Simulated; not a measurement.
# Al3Y3Ge2Ni, r2SCAN: a self-consistent calculation at fixed positions

Program: an electronic-structure code (development build), plane waves with its own PAW datasets. The cell is disordered. It was generated, and needn't be a real material.

## Input

Lengths are in Å, energies in eV and positions fractional. Keys for the starting density, mixing and convergence are left out.

```yaml
crystal:
  lattice:
    - [4.621035, -1.102602, 0.589061]
    - [3.522362, 5.435043, -0.547542]
    - [0.726938, 1.274785, 6.157767]
  atoms:
    - { symbol: Al, position: [0.600863, 0.591547, 0.463782] }
    - { symbol: Al, position: [0.491891, 0.972784, 0.326775] }
    - { symbol: Al, position: [0.464429, 0.197764, 0.64669] }
    - { symbol: "Y", position: [0.991964, 0.846273, 0.552281] }
    - { symbol: "Y", position: [0.34444, 0.85169, 0.944976] }
    - { symbol: "Y", position: [0.237221, 0.432281, 0.261464] }
    - { symbol: Ge, position: [0.680111, 0.130637, 0.981865] }
    - { symbol: Ge, position: [0.819094, 0.456754, 0.985757] }
    - { symbol: Ni, position: [0.928714, 0.278002, 0.652611] }
kpoints:
  mp_grid: { grid: [4, 3, 3], shift: [0.5, 0.5, 0.5] }
magnetization:
  spin_polarized: false
scf:
  occupations: { method: fermi_dirac }
  lower_state_search: "off"
hamiltonian:
  pseudopotentials: { kind: paw }
  xc: r2scan
basis:
  ecutwfc: 500
```

## Result

- Free energy: -27651.9161 eV per cell, -3072.4351 eV per atom (its zero depends on the PAW datasets)
- Energy extrapolated to zero smearing: -27651.8231 eV per cell
- Valence electrons: 88
- k-points at the start of the run: 18
- Spin: not polarised

Electrons near each atom are the smooth valence density's integral over a sphere (radii in Å: Al 1.40, Y 1.40, Ge 1.40, Ni 1.38). The spheres may overlap, only waves up to 11 Å⁻¹ are summed, and the values aren't ionic charges.

| Atom | Electrons |
|---|---|
| Al 1 | 2.30 |
| Al 2 | 2.41 |
| Al 3 | 2.38 |
| Y 4 | 9.04 |
| Y 5 | 8.95 |
| Y 6 | 9.06 |
| Ge 7 | 13.35 |
| Ge 8 | 13.08 |
| Ni 9 | 17.87 |

Long-wave Fourier components of the smooth valence density, as its integral over the cell times exp(-iG·r), in electrons:

| h k l | d, Å | Re | Im |
|---|---|---|---|
| 0 0 1 | 6.193 | 10.4 | 12.6 |
| 0 1 0 | 6.129 | -3.26 | -18.9 |
| 0 1 1 | 4.583 | 7.59 | 4.12 |
| 1 0 0 | 4.487 | 13.9 | 15.1 |
| 1 1 0 | 4.288 | 7.62 | -10.5 |
| 0 1 -1 | 4.160 | -9.11 | -8.96 |
| 1 1 1 | 3.926 | 16.2 | 5.59 |
| 1 0 1 | 3.915 | -27.9 | 22.4 |
| 1 0 -1 | 3.405 | -3.67 | -0.76 |
| 1 1 -1 | 3.227 | -16.1 | -10.3 |
| 1 -1 0 | 3.191 | -24.6 | 6.97 |
| 0 0 2 | 3.096 | 18.0 | -7.95 |
| 0 2 0 | 3.064 | -4.70 | 13.5 |
| 1 2 0 | 2.983 | 1.49 | 12.6 |

This state isn't known to be the ground state.
